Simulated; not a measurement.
# Nb8, BLYP: a self-consistent calculation at fixed positions

Program: an electronic-structure code (development build), plane waves with its own PAW datasets. The cell is strained, with displaced atoms. It was generated, and needn't be a real material.

## Input

Lengths are in Å, energies in eV and positions fractional. Keys for the starting density, mixing and convergence are left out.

```yaml
crystal:
  lattice:
    - [-3.343846, 3.396639, 3.363052]
    - [3.320951, -3.35609, 3.299608]
    - [3.318119, 3.330363, -3.322503]
  atoms:
    - { symbol: Nb, position: [0.993379, 0.016269, 0.97048] }
    - { symbol: Nb, position: [0.997918, 0.006961, 0.509325] }
    - { symbol: Nb, position: [0.027815, 0.487406, 0.964459] }
    - { symbol: Nb, position: [0.003601, 0.487548, 0.497651] }
    - { symbol: Nb, position: [0.506622, 0.044538, 0.057261] }
    - { symbol: Nb, position: [0.483471, 0.990675, 0.504167] }
    - { symbol: Nb, position: [0.473946, 0.493991, 0.00707] }
    - { symbol: Nb, position: [0.51256, 0.527377, 0.538404] }
kpoints:
  mp_grid: { grid: [4, 4, 4], shift: [0.0, 0.0, 0.5] }
magnetization:
  spin_polarized: false
scf:
  occupations: { method: fermi_dirac, width: 0.0119 }
  lower_state_search: "off"
hamiltonian:
  pseudopotentials: { kind: paw }
  xc: blyp
basis:
  ecutwfc: 420
```

## Result

- Free energy: -36519.4591 eV per cell, -4564.9324 eV per atom (its zero depends on the PAW datasets)
- Energy extrapolated to zero smearing: -36519.4557 eV per cell
- Valence electrons: 104
- k-points at the start of the run: 32
- Spin: not polarised

Electrons near each atom are the smooth valence density's integral over a sphere (radii in Å: Nb 1.40). The spheres may overlap, only waves up to 11 Å⁻¹ are summed, and the values aren't ionic charges.

| Atom | Electrons |
|---|---|
| Nb 1 | 11.56 |
| Nb 2 | 11.53 |
| Nb 3 | 11.64 |
| Nb 4 | 11.55 |
| Nb 5 | 11.52 |
| Nb 6 | 11.48 |
| Nb 7 | 11.59 |
| Nb 8 | 11.50 |

Long-wave Fourier components of the smooth valence density, as its integral over the cell times exp(-iG·r), in electrons:

| h k l | d, Å | Re | Im |
|---|---|---|---|
| 1 0 0 | 4.762 | 0.06 | -2.88 |
| 1 -1 0 | 4.743 | 0.41 | 4.88 |
| 1 0 -1 | 4.719 | -0.34 | -7.89 |
| 0 0 1 | 4.707 | -0.75 | 3.16 |
| 0 1 -1 | 4.705 | -0.30 | -1.08 |
| 0 1 0 | 4.687 | -0.25 | -3.84 |
| 1 -1 1 | 3.363 | -0.33 | 4.99 |
| 1 1 -1 | 3.331 | -0.22 | 3.75 |
| 1 -1 -1 | 3.319 | 2.49 | -3.57 |
| 2 -1 0 | 2.757 | 0.56 | 5.19 |
| 2 0 -1 | 2.743 | -1.45 | -2.13 |
| 1 0 1 | 2.736 | 0.05 | 2.22 |
| 2 -1 -1 | 2.736 | 0.59 | 3.78 |
| 1 -2 1 | 2.728 | -0.44 | 1.30 |

This state isn't known to be the ground state.
